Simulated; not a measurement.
# Ba2Mn2As2F2, r2SCAN +U: a self-consistent calculation at fixed positions

Program: an electronic-structure code (development build), plane waves with its own PAW datasets. The cell is a known structure type with other elements put in, at an estimated volume. It was generated, and needn't be a real material.

## Input

Lengths are in Å, energies in eV and positions fractional. Keys for the starting density, mixing and convergence are left out.

```yaml
crystal:
  lattice:
    - [4.241175, 0.0, 0.0]
    - [0.0, 4.241175, 0.0]
    - [0.0, 0.0, 9.644776]
  atoms:
    - { symbol: Ba, position: [0.25, 0.25, 0.33343] }
    - { symbol: Ba, position: [0.75, 0.75, 0.66657] }
    - { symbol: Mn, position: [0.25, 0.75, 0.0] }
    - { symbol: Mn, position: [0.75, 0.25, 0.0] }
    - { symbol: As, position: [0.75, 0.75, 0.1444] }
    - { symbol: As, position: [0.25, 0.25, 0.8556] }
    - { symbol: F, position: [0.25, 0.75, 0.5] }
    - { symbol: F, position: [0.75, 0.25, 0.5] }
kpoints:
  mp_grid: { grid: [4, 4, 2], shift: [0.5, 0.5, 0.0] }
magnetization:
  spin_polarized: false
scf:
  occupations: { method: fermi_dirac, width: 0.0918 }
  lower_state_search: "off"
hamiltonian:
  pseudopotentials: { kind: paw }
  xc: r2scan
  hubbard:
    projectors: all-electron-ortho-atomic
    sites: [{ species: As, l: p, u_eff: 5.9 }]
basis:
  ecutwfc: 500
```

## Result

- Free energy: -31085.9658 eV per cell, -3885.7457 eV per atom (its zero depends on the PAW datasets)
- Energy extrapolated to zero smearing: -31085.8450 eV per cell
- Valence electrons: 94
- k-points at the start of the run: 6
- Spin: not polarised

Electrons near each atom are the smooth valence density's integral over a sphere (radii in Å: Ba 1.40, Mn 1.40, As 1.40, F 0.96). The spheres may overlap, only waves up to 11 Å⁻¹ are summed, and the values aren't ionic charges.

| Atom | Electrons |
|---|---|
| Ba 1 | 7.33 |
| Ba 2 | 7.33 |
| Mn 3 | 14.29 |
| Mn 4 | 14.29 |
| As 5 | 14.32 |
| As 6 | 14.32 |
| F 7 | 6.73 |
| F 8 | 6.73 |

Eigenvalues of the Hubbard occupation matrices (for one spin):

- As 5 4p: 0.72 0.72 0.78
- As 6 4p: 0.72 0.72 0.78

Long-wave Fourier components of the smooth valence density, as its integral over the cell times exp(-iG·r), in electrons:

| h k l | d, Å | Re | Im |
|---|---|---|---|
| 0 0 1 | 9.645 | 23.9 | 0.00 |
| 0 0 2 | 4.822 | 26.1 | 0.00 |
| 0 1 1 | 3.882 | 9.87 | 0.00 |
| 0 1 -1 | 3.882 | -9.87 | 0.00 |
| 1 0 1 | 3.882 | 9.87 | 0.00 |
| 1 0 -1 | 3.882 | -9.87 | 0.00 |
| 0 0 3 | 3.215 | -1.68 | 0.00 |
| 0 1 2 | 3.185 | 27.0 | 0.00 |
| 0 1 -2 | 3.185 | -27.0 | 0.00 |
| 1 0 2 | 3.185 | 27.0 | 0.00 |
| 1 0 -2 | 3.185 | -27.0 | 0.00 |
| 1 1 0 | 2.999 | 4.65 | 0.00 |
| 1 -1 0 | 2.999 | -4.65 | 0.00 |
| 1 1 1 | 2.864 | 0.38 | 0.00 |

This state isn't known to be the ground state.
